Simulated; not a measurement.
# LaSi2Rh2, BLYP: a self-consistent calculation at fixed positions

Program: an electronic-structure code (development build), plane waves with its own PAW datasets. The cell is a known structure type with other elements put in, then strained and with its atoms displaced. It was generated, and needn't be a real material.

## Input

Lengths are in Å, energies in eV and positions fractional. Keys for the starting density, mixing and convergence are left out.

```yaml
crystal:
  lattice:
    - [-0.113341, 3.982854, 0.002475]
    - [4.224676, -0.113341, 0.144626]
    - [1.874255, 1.931652, -4.946247]
  atoms:
    - { symbol: La, position: [0.995366, 0.029687, 0.976719] }
    - { symbol: Si, position: [0.398949, 0.39666, 0.265009] }
    - { symbol: Si, position: [0.658894, 0.668096, 0.75751] }
    - { symbol: Rh, position: [0.795701, 0.294601, 0.493086] }
    - { symbol: Rh, position: [0.266904, 0.729114, 0.486472] }
kpoints:
  mp_grid: { grid: [5, 5, 4], shift: [0.0, 0.5, 0.0] }
magnetization:
  spin_polarized: false
scf:
  occupations: { method: fermi_dirac, width: 0.0684 }
  lower_state_search: "off"
hamiltonian:
  pseudopotentials: { kind: paw }
  xc: blyp
basis:
  ecutwfc: 420
```

## Result

- Free energy: -20384.9895 eV per cell, -4076.9979 eV per atom (its zero depends on the PAW datasets)
- Energy extrapolated to zero smearing: -20384.9602 eV per cell
- Valence electrons: 53
- k-points at the start of the run: 51
- Spin: not polarised

Electrons near each atom are the smooth valence density's integral over a sphere (radii in Å: La 1.40, Si 1.40, Rh 1.40). The spheres may overlap, only waves up to 11 Å⁻¹ are summed, and the values aren't ionic charges.

| Atom | Electrons |
|---|---|
| La 1 | 8.36 |
| Si 2 | 4.27 |
| Si 3 | 3.83 |
| Rh 4 | 16.70 |
| Rh 5 | 16.75 |

Long-wave Fourier components of the smooth valence density, as its integral over the cell times exp(-iG·r), in electrons:

| h k l | d, Å | Re | Im |
|---|---|---|---|
| 0 0 1 | 5.011 | -21.3 | -0.75 |
| 0 1 0 | 3.984 | -2.00 | -0.16 |
| 0 1 1 | 3.789 | 8.73 | 0.47 |
| 1 0 0 | 3.703 | 5.33 | 0.19 |
| 1 0 1 | 3.692 | 0.19 | 1.99 |
| 1 -1 0 | 2.975 | -15.0 | 3.54 |
| 1 1 1 | 2.815 | -13.8 | 3.05 |
| 0 1 -1 | 2.712 | 8.01 | -1.75 |
| 1 -1 1 | 2.612 | 21.5 | -0.03 |
| 1 0 -1 | 2.563 | 2.65 | -0.09 |
| 1 0 2 | 2.553 | 6.02 | 0.46 |
| 0 1 2 | 2.532 | -0.85 | -0.24 |
| 1 1 0 | 2.509 | 19.3 | -4.99 |
| 1 -1 -1 | 2.508 | 20.3 | -3.16 |

This state isn't known to be the ground state.
